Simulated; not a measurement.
# N2Ti2I2, HSE06: a self-consistent calculation at fixed positions

Program: an electronic-structure code (development build), plane waves with its own PAW datasets. The cell is strained, with displaced atoms. It was generated, and needn't be a real material.

## Input

Lengths are in Å, energies in eV and positions fractional. Keys for the starting density, mixing and convergence are left out.

```yaml
crystal:
  lattice:
    - [3.82643, -0.056208, 0.016295]
    - [-0.050133, 3.392698, -0.070496]
    - [0.037026, -0.179599, 8.707089]
  atoms:
    - { symbol: "N", position: [0.994071, 0.007373, 0.972821] }
    - { symbol: "N", position: [0.502255, 0.495289, 0.035539] }
    - { symbol: Ti, position: [0.998367, 0.506772, 0.067756], spin: 1.0 }
    - { symbol: Ti, position: [0.479816, 0.987474, 0.921996], spin: -1.0 }
    - { symbol: I, position: [0.974623, 0.995941, 0.320301] }
    - { symbol: I, position: [0.506063, 0.498504, 0.678914] }
kpoints:
  mp_grid: { grid: [3, 3, 1], shift: [0, 0, 0] }
magnetization:
  spin_polarized: true
scf:
  occupations: { method: fermi_dirac }
hamiltonian:
  pseudopotentials: { kind: paw }
  xc: hse06
basis:
  ecutwfc: 420
```

## Result

The hybrid ran on the mesh above. Its free energy and density were then corrected to a 5×5×2 mesh, by adding the change that a PBE run showed between the two meshes.

- Free energy: -20807.6134 eV per cell, -3467.9356 eV per atom (its zero depends on the PAW datasets)
- Valence electrons: 68
- k-points at the start of the run: 5
- Spin: collinear, with every site's spin moment under 0.01 μB

Electrons near each atom are the smooth valence density's integral over a sphere (radii in Å: N 1.02, Ti 1.40, I 1.40). The spheres may overlap, only waves up to 11 Å⁻¹ are summed, and the values aren't ionic charges.

| Atom | Electrons |
|---|---|
| N 1 | 5.23 |
| N 2 | 5.16 |
| Ti 3 | 12.13 |
| Ti 4 | 11.85 |
| I 5 | 15.20 |
| I 6 | 15.22 |

Long-wave Fourier components of the smooth valence density, as its integral over the cell times exp(-iG·r), in electrons:

| h k l | d, Å | Re | Im |
|---|---|---|---|
| 0 0 1 | 8.701 | 15.7 | 0.32 |
| 0 0 2 | 4.351 | 2.36 | 0.24 |
| 1 0 0 | 3.825 | -0.07 | 1.58 |
| 1 0 1 | 3.511 | 2.18 | -27.6 |
| 1 0 -1 | 3.492 | -1.31 | 24.4 |
| 0 1 0 | 3.389 | -0.02 | 0.86 |
| 0 1 -1 | 3.203 | -0.35 | 11.7 |
| 0 1 1 | 3.115 | 0.04 | -10.5 |
| 0 0 3 | 2.900 | 27.5 | -0.05 |
| 1 0 2 | 2.884 | 0.77 | 5.04 |
| 1 0 -2 | 2.862 | 1.03 | -8.04 |
| 0 1 -2 | 2.729 | -0.16 | -27.2 |
| 0 1 2 | 2.622 | -1.03 | 26.5 |
| 1 -1 0 | 2.574 | 11.0 | 0.23 |

This state isn't known to be the ground state. A hybrid can settle in a wrong state on a partly filled d or f shell, so these values are doubtful.
